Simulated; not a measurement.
# Tb2Rh4B4, PBE +U: a self-consistent calculation at fixed positions

Program: an electronic-structure code (development build), plane waves with its own PAW datasets. The cell is a known structure type with other elements put in, at an estimated volume. It was generated, and needn't be a real material.

## Input

Lengths are in Å, energies in eV and positions fractional. Keys for the starting density, mixing and convergence are left out.

```yaml
crystal:
  lattice:
    - [3.67659542, 3.67659542, 0.0]
    - [-3.67659542, 3.67659542, 0.0]
    - [1.83829771, 1.83829771, -4.53872499]
  atoms:
    - { symbol: Tb, position: [0.0, 0.0, 0.0] }
    - { symbol: Tb, position: [0.5, 0.5, 0.0] }
    - { symbol: Rh, position: [0.0, 0.75, 0.5] }
    - { symbol: Rh, position: [0.5, 0.25, 0.5] }
    - { symbol: Rh, position: [0.0, 0.25, 0.5] }
    - { symbol: Rh, position: [0.5, 0.75, 0.5] }
    - { symbol: B, position: [0.38, 0.0, 0.24] }
    - { symbol: B, position: [0.88, 0.5, 0.24] }
    - { symbol: B, position: [0.12, 0.5, 0.76] }
    - { symbol: B, position: [0.62, 0.0, 0.76] }
kpoints:
  mp_grid: { grid: [4, 4, 4], shift: [0.0, 0.5, 0.5] }
magnetization:
  spin_polarized: true
scf:
  occupations: { method: fermi_dirac }
hamiltonian:
  pseudopotentials: { kind: paw }
  xc: pbe
  hubbard:
    projectors: all-electron-ortho-atomic
    sites: [{ species: Tb, l: f, u_eff: 6.14 }]
basis:
  ecutwfc: 420
```

## Result

- Free energy: -46127.4756 eV per cell, -4612.7476 eV per atom (its zero depends on the PAW datasets)
- Energy extrapolated to zero smearing: -46127.4149 eV per cell
- Valence electrons: 118
- k-points at the start of the run: 32 (the crystal's symmetry wasn't imposed)
- Spin: collinear
- Total spin moment of the cell: about 12.3 μB

Electrons near each atom are the smooth valence density's integral over a sphere (radii in Å: Tb 1.40, Rh 1.40, B 1.15). The spheres may overlap, only waves up to 11 Å⁻¹ are summed, and the values aren't ionic charges. The spin moments are the program's own, from other spheres that don't overlap.

| Atom | Electrons | Spin moment, μB |
|---|---|---|
| Tb 1 | 16.94 | 6.04 |
| Tb 2 | 16.94 | 6.04 |
| Rh 3 | 16.91 | -0.01 |
| Rh 4 | 16.91 | -0.01 |
| Rh 5 | 16.91 | -0.01 |
| Rh 6 | 16.91 | -0.01 |
| B 7 | 2.99 | -0.01 |
| B 8 | 2.99 | -0.01 |
| B 9 | 2.99 | -0.01 |
| B 10 | 2.99 | -0.01 |

Long-wave Fourier components of the smooth valence density, as its integral over the cell times exp(-iG·r), in electrons:

| h k l | d, Å | Re | Im |
|---|---|---|---|
| 0 0 1 | 4.539 | -24.9 | 0.00 |
| 1 1 0 | 3.408 | 20.5 | 0.00 |
| 1 1 1 | 3.408 | 20.5 | 0.00 |
| 1 -1 0 | 3.408 | 20.5 | 0.00 |
| 1 -1 1 | 3.408 | 20.5 | 0.00 |
| 0 2 0 | 2.600 | -12.8 | 0.00 |
| 2 0 1 | 2.600 | -12.8 | 0.00 |
| 1 1 2 | 2.336 | 20.3 | 0.00 |
| 1 1 -1 | 2.336 | 20.3 | 0.00 |
| 1 -1 2 | 2.336 | 20.3 | 0.00 |
| 1 -1 -1 | 2.336 | 20.3 | 0.00 |
| 0 0 2 | 2.269 | 46.1 | 0.00 |
| 0 2 1 | 2.256 | 49.3 | 0.00 |
| 0 2 -1 | 2.256 | 49.3 | 0.00 |

This state isn't known to be the ground state. An open f shell has many self-consistent states, and a run often ends in a higher one.
